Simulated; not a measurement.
# InKRb2F6, a composed functional: a self-consistent calculation at fixed positions

Program: an electronic-structure code (development build), plane waves with its own PAW datasets. The cell is a slab in vacuum. It was generated, and needn't be a real material.

## Input

Lengths are in Å, energies in eV and positions fractional. Keys for the starting density, mixing and convergence are left out.

```yaml
crystal:
  lattice:
    - [6.408934, 0.0, 0.0]
    - [-2.97081, -5.582141, 0.0]
    - [0.0, 0.0, 20.83811462]
  atoms:
    - { symbol: In, position: [0.815637, 0.207205, 0.53098651] }
    - { symbol: K, position: [0.485983, 0.54738, 0.40790639] }
    - { symbol: Rb, position: [0.469861, 0.543677, 0.59094719] }
    - { symbol: Rb, position: [0.14247, 0.873097, 0.46800429] }
    - { symbol: F, position: [0.955863, 0.503934, 0.58398092] }
    - { symbol: F, position: [0.63742, 0.908461, 0.47999921] }
    - { symbol: F, position: [0.10454, 0.359853, 0.47618908] }
    - { symbol: F, position: [0.495185, 0.057517, 0.59209362] }
    - { symbol: F, position: [0.963715, 0.056752, 0.58810892] }
    - { symbol: F, position: [0.634585, 0.343928, 0.47754308] }
kpoints:
  mp_grid: { grid: [3, 3, 1], shift: [0.5, 0.0, 0.0] }
magnetization:
  spin_polarized: false
scf:
  occupations: { method: gaussian, width: 0.073 }
  lower_state_search: "off"
hamiltonian:
  pseudopotentials: { kind: paw }
  xc: { exchange: r2scan, correlation: pbesol }
efield:
  axis: 3
  dipole_correction: true
basis:
  ecutwfc: 500
```

## Result

- Free energy: -18612.8706 eV per cell, -1861.2871 eV per atom (its zero depends on the PAW datasets)
- Energy extrapolated to zero smearing: -18612.8706 eV per cell
- Valence electrons: 82
- k-points at the start of the run: 5
- Spin: not polarised

Electrons near each atom are the smooth valence density's integral over a sphere (radii in Å: In 1.40, K 1.40, Rb 1.40, F 0.96). The spheres may overlap, only waves up to 11 Å⁻¹ are summed, and the values aren't ionic charges.

| Atom | Electrons |
|---|---|
| In 1 | 11.91 |
| K 2 | 7.87 |
| Rb 3 | 7.44 |
| Rb 4 | 7.44 |
| F 5 | 6.76 |
| F 6 | 6.78 |
| F 7 | 6.78 |
| F 8 | 6.70 |
| F 9 | 6.74 |
| F 10 | 6.77 |

Long-wave Fourier components of the smooth valence density, as its integral over the cell times exp(-iG·r), in electrons:

| h k l | d, Å | Re | Im |
|---|---|---|---|
| 0 0 1 | 20.838 | -74.7 | 9.13 |
| 0 0 2 | 10.419 | 55.2 | -14.5 |
| 0 0 3 | 6.946 | -30.3 | 13.9 |
| 1 0 0 | 5.658 | -2.61 | 11.6 |
| 0 1 0 | 5.582 | -2.29 | -13.1 |
| 1 0 1 | 5.460 | -2.09 | -7.59 |
| 1 0 -1 | 5.460 | 4.68 | -15.0 |
| 1 -1 0 | 5.457 | -6.21 | 11.5 |
| 0 1 1 | 5.392 | 5.68 | 16.5 |
| 0 1 -1 | 5.392 | -3.04 | 8.97 |
| 1 -1 1 | 5.279 | 5.67 | -15.7 |
| 1 -1 -1 | 5.279 | 8.18 | -5.58 |
| 0 0 4 | 5.210 | 7.72 | -7.50 |
| 1 0 2 | 4.972 | 8.06 | 3.84 |

This state isn't known to be the ground state.
